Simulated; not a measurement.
# O8Ti4Mg2, PBE +U: a self-consistent calculation at fixed positions

Program: an electronic-structure code (development build), plane waves with its own PAW datasets. The cell matches entry 1541493 of the Crystallography Open Database, at 0.973 times its volume per atom.

## Input

Lengths are in Å, energies in eV and positions fractional. Keys for the starting density, mixing and convergence are left out.

```yaml
crystal:
  lattice:
    - [0.0, 4.19902456, 4.19902456]
    - [4.19902456, 0.0, 4.19902456]
    - [4.19902456, 4.19902456, 0.0]
  atoms:
    - { symbol: O, position: [0.375, 0.375, 0.375] }
    - { symbol: O, position: [0.375, 0.875, 0.875] }
    - { symbol: O, position: [0.375, 0.375, 0.875] }
    - { symbol: O, position: [0.875, 0.375, 0.875] }
    - { symbol: O, position: [0.875, 0.375, 0.375] }
    - { symbol: O, position: [0.875, 0.875, 0.875] }
    - { symbol: O, position: [0.375, 0.875, 0.375] }
    - { symbol: O, position: [0.875, 0.875, 0.375] }
    - { symbol: Ti, position: [0.625, 0.625, 0.625], spin: 1.0 }
    - { symbol: Ti, position: [0.125, 0.625, 0.625], spin: 1.0 }
    - { symbol: Ti, position: [0.625, 0.625, 0.125], spin: 1.0 }
    - { symbol: Ti, position: [0.625, 0.125, 0.625], spin: 1.0 }
    - { symbol: Mg, position: [0.0, 0.0, 0.0] }
    - { symbol: Mg, position: [0.25, 0.25, 0.25] }
kpoints:
  mp_grid: { grid: [4, 4, 4], shift: [0.0, 0.0, 0.0] }
magnetization:
  spin_polarized: true
scf:
  occupations: { method: fermi_dirac }
hamiltonian:
  pseudopotentials: { kind: paw }
  xc: pbe
  hubbard:
    projectors: all-electron-ortho-atomic
    sites: [{ species: Ti, l: d, u_eff: 2.63 }]
basis:
  ecutwfc: 420
```

## Result

- Free energy: -18395.6079 eV per cell, -1313.9720 eV per atom (its zero depends on the PAW datasets)
- Energy extrapolated to zero smearing: -18395.6053 eV per cell
- Valence electrons: 116
- k-points at the start of the run: 36 (the crystal's symmetry wasn't imposed)
- Spin: collinear
- Total spin moment of the cell: about 2.0 μB

Electrons near each atom are the smooth valence density's integral over a sphere (radii in Å: O 0.95, Ti 1.40, Mg 1.40). The spheres may overlap, only waves up to 11 Å⁻¹ are summed, and the values aren't ionic charges. The spin moments are the program's own, from other spheres that don't overlap.

| Atom | Electrons | Spin moment, μB |
|---|---|---|
| O 1 | 5.80 | 0.00 |
| O 2 | 5.80 | 0.01 |
| O 3 | 5.80 | 0.00 |
| O 4 | 5.80 | 0.00 |
| O 5 | 5.80 | 0.01 |
| O 6 | 5.80 | 0.00 |
| O 7 | 5.80 | 0.00 |
| O 8 | 5.80 | 0.00 |
| Ti 9 | 11.29 | 0.69 |
| Ti 10 | 11.30 | -0.65 |
| Ti 11 | 11.29 | 0.69 |
| Ti 12 | 11.29 | 0.69 |
| Mg 13 | 11.02 | 0.00 |
| Mg 14 | 11.02 | 0.00 |

Long-wave Fourier components of the smooth valence density, as its integral over the cell times exp(-iG·r), in electrons:

| h k l | d, Å | Re | Im |
|---|---|---|---|
| 0 0 1 | 4.849 | -4.98 | 4.98 |
| 0 1 0 | 4.849 | -4.98 | 4.98 |
| 1 0 0 | 4.849 | -5.00 | 5.00 |
| 1 1 1 | 4.849 | -4.98 | -4.98 |
| 0 1 -1 | 2.969 | 14.4 | 0.00 |
| 1 0 -1 | 2.969 | 14.3 | 0.00 |
| 1 1 2 | 2.969 | 14.4 | 0.00 |
| 1 2 1 | 2.969 | 14.4 | 0.00 |
| 1 -1 0 | 2.969 | 14.3 | 0.00 |
| 2 1 1 | 2.969 | 14.3 | 0.00 |
| 1 1 -1 | 2.532 | 15.5 | -15.5 |
| 1 2 0 | 2.532 | 15.4 | 15.4 |
| 2 1 0 | 2.532 | 15.4 | 15.4 |
| 2 2 1 | 2.532 | 15.4 | -15.4 |

This state isn't known to be the ground state.
